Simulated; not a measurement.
# S8SnMo6, LDA: a self-consistent calculation at fixed positions

Program: an electronic-structure code (development build), plane waves with its own PAW datasets. The cell is a slab in vacuum. It was generated, and needn't be a real material.

## Input

Lengths are in Å, energies in eV and positions fractional. Keys for the starting density, mixing and convergence are left out.

```yaml
crystal:
  lattice:
    - [6.442815, 0.0, 0.0]
    - [0.033222, -6.443644, 0.0]
    - [0.0, 0.0, 22.62361835]
  atoms:
    - { symbol: S, position: [0.717456, 0.1248, 0.4505289] }
    - { symbol: S, position: [0.125314, 0.366545, 0.55520031] }
    - { symbol: S, position: [0.376354, 0.750611, 0.37571355] }
    - { symbol: S, position: [0.263301, 0.874495, 0.5142207] }
    - { symbol: S, position: [0.876986, 0.623428, 0.41217553] }
    - { symbol: S, position: [0.611973, 0.2754, 0.59171577] }
    - { symbol: S, position: [0.252035, 0.244114, 0.41269644] }
    - { symbol: S, position: [0.730298, 0.782029, 0.55701031] }
    - { symbol: Sn, position: [0.978713, 0.031179, 0.62428645] }
    - { symbol: Mo, position: [0.537206, 0.38245, 0.4071711] }
    - { symbol: Mo, position: [0.399553, 0.226417, 0.51004801] }
    - { symbol: Mo, position: [0.216683, 0.566884, 0.46680106] }
    - { symbol: Mo, position: [0.423074, 0.588799, 0.56860593] }
    - { symbol: Mo, position: [0.595354, 0.796563, 0.46330121] }
    - { symbol: Mo, position: [0.78208, 0.42675, 0.51586171] }
kpoints:
  mp_grid: { grid: [3, 3, 1], shift: [0.5, 0.5, 0.0] }
magnetization:
  spin_polarized: false
scf:
  occupations: { method: fermi_dirac }
  lower_state_search: "off"
hamiltonian:
  pseudopotentials: { kind: paw }
  xc: lda
efield:
  axis: 3
  dipole_correction: true
  amplitude: 0.127
basis:
  ecutwfc: 420
```

## Result

- Free energy: -41897.6072 eV per cell, -2793.1738 eV per atom (its zero depends on the PAW datasets)
- Energy extrapolated to zero smearing: -41897.4766 eV per cell
- Valence electrons: 146
- k-points at the start of the run: 5
- Spin: not polarised

Electrons near each atom are the smooth valence density's integral over a sphere (radii in Å: S 1.32, Sn 1.40, Mo 1.40). The spheres may overlap, only waves up to 11 Å⁻¹ are summed, and the values aren't ionic charges.

| Atom | Electrons |
|---|---|
| S 1 | 5.71 |
| S 2 | 5.76 |
| S 3 | 5.24 |
| S 4 | 5.65 |
| S 5 | 5.33 |
| S 6 | 5.65 |
| S 7 | 5.80 |
| S 8 | 5.58 |
| Sn 9 | 11.99 |
| Mo 10 | 13.14 |
| Mo 11 | 13.27 |
| Mo 12 | 13.02 |
| Mo 13 | 12.95 |
| Mo 14 | 13.00 |
| Mo 15 | 12.92 |

Long-wave Fourier components of the smooth valence density, as the integral over the cell of the density times exp(-iG·r), in electrons:

| h k l | d, Å | Re | Im |
|---|---|---|---|
| 0 0 1 | 22.624 | -130 | -0.32 |
| 0 0 2 | 11.312 | 90.8 | 1.44 |
| 0 0 3 | 7.541 | -44.8 | -3.27 |
| 0 1 0 | 6.444 | -23.5 | -5.07 |
| 1 0 0 | 6.443 | -27.8 | -1.99 |
| 0 1 1 | 6.197 | 26.6 | 13.4 |
| 0 1 -1 | 6.197 | 20.3 | -4.72 |
| 1 0 1 | 6.196 | 24.2 | 13.3 |
| 1 0 -1 | 6.196 | 29.4 | -9.44 |
| 0 0 4 | 5.656 | 9.44 | 4.75 |
| 0 1 2 | 5.599 | -26.6 | -14.5 |
| 0 1 -2 | 5.599 | -18.0 | 9.57 |
| 1 0 2 | 5.598 | -20.5 | -17.7 |
| 1 0 -2 | 5.598 | -26.5 | 13.8 |

This state isn't known to be the ground state.
